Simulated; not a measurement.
# Li2Ti2O4, RPBE: a self-consistent calculation at fixed positions

Program: an electronic-structure code (development build), plane waves with its own PAW datasets. The cell is a known structure type with other elements put in, at an estimated volume. It was generated, and needn't be a real material.

## Input

Lengths are in Å, energies in eV and positions fractional. Keys for the starting density, mixing and convergence are left out.

```yaml
crystal:
  lattice:
    - [4.65232515, 0.0, 0.0]
    - [0.0, 5.85049663, 0.0]
    - [0.0, 0.0, 2.85608359]
  atoms:
    - { symbol: Li, position: [0.25, 0.1161, 0.25] }
    - { symbol: Li, position: [0.75, 0.8839, 0.75] }
    - { symbol: Ti, position: [0.25, 0.63477, 0.25] }
    - { symbol: Ti, position: [0.75, 0.36523, 0.75] }
    - { symbol: O, position: [0.75, 0.1423, 0.25] }
    - { symbol: O, position: [0.25, 0.8577, 0.75] }
    - { symbol: O, position: [0.75, 0.5993, 0.25] }
    - { symbol: O, position: [0.25, 0.4007, 0.75] }
kpoints:
  mp_grid: { grid: [4, 3, 6], shift: [0.0, 0.5, 0.5] }
magnetization:
  spin_polarized: false
scf:
  occupations: { method: gaussian, width: 0.1638 }
  lower_state_search: "off"
hamiltonian:
  pseudopotentials: { kind: paw }
  xc: rpbe
basis:
  ecutwfc: 420
```

## Result

- Free energy: -7705.0842 eV per cell, -963.1355 eV per atom (its zero depends on the PAW datasets)
- Energy extrapolated to zero smearing: -7705.0435 eV per cell
- Valence electrons: 54
- k-points at the start of the run: 18
- Spin: not polarised

Electrons near each atom are the smooth valence density's integral over a sphere (radii in Å: Li 1.40, Ti 1.40, O 0.95). The spheres may overlap, only waves up to 11 Å⁻¹ are summed, and the values aren't ionic charges.

| Atom | Electrons |
|---|---|
| Li 1 | 3.12 |
| Li 2 | 3.12 |
| Ti 3 | 11.76 |
| Ti 4 | 11.76 |
| O 5 | 5.77 |
| O 6 | 5.77 |
| O 7 | 5.76 |
| O 8 | 5.76 |

Long-wave Fourier components of the smooth valence density, as its integral over the cell times exp(-iG·r), in electrons:

| h k l | d, Å | Re | Im |
|---|---|---|---|
| 0 1 0 | 5.851 | -11.8 | 0.00 |
| 1 1 0 | 3.641 | 11.7 | 0.00 |
| 1 -1 0 | 3.641 | -11.7 | 0.00 |
| 0 2 0 | 2.925 | -0.41 | 0.00 |
| 0 1 1 | 2.567 | 5.62 | 0.00 |
| 0 1 -1 | 2.567 | -5.62 | 0.00 |
| 1 2 0 | 2.476 | -0.56 | 0.00 |
| 1 -2 0 | 2.476 | 0.56 | 0.00 |
| 1 0 1 | 2.434 | -0.14 | 0.00 |
| 1 0 -1 | 2.434 | 0.14 | 0.00 |
| 2 0 0 | 2.326 | -29.6 | 0.00 |
| 1 1 1 | 2.247 | 3.72 | 0.00 |
| 1 1 -1 | 2.247 | -3.72 | 0.00 |
| 1 -1 1 | 2.247 | 3.72 | 0.00 |

This state isn't known to be the ground state.
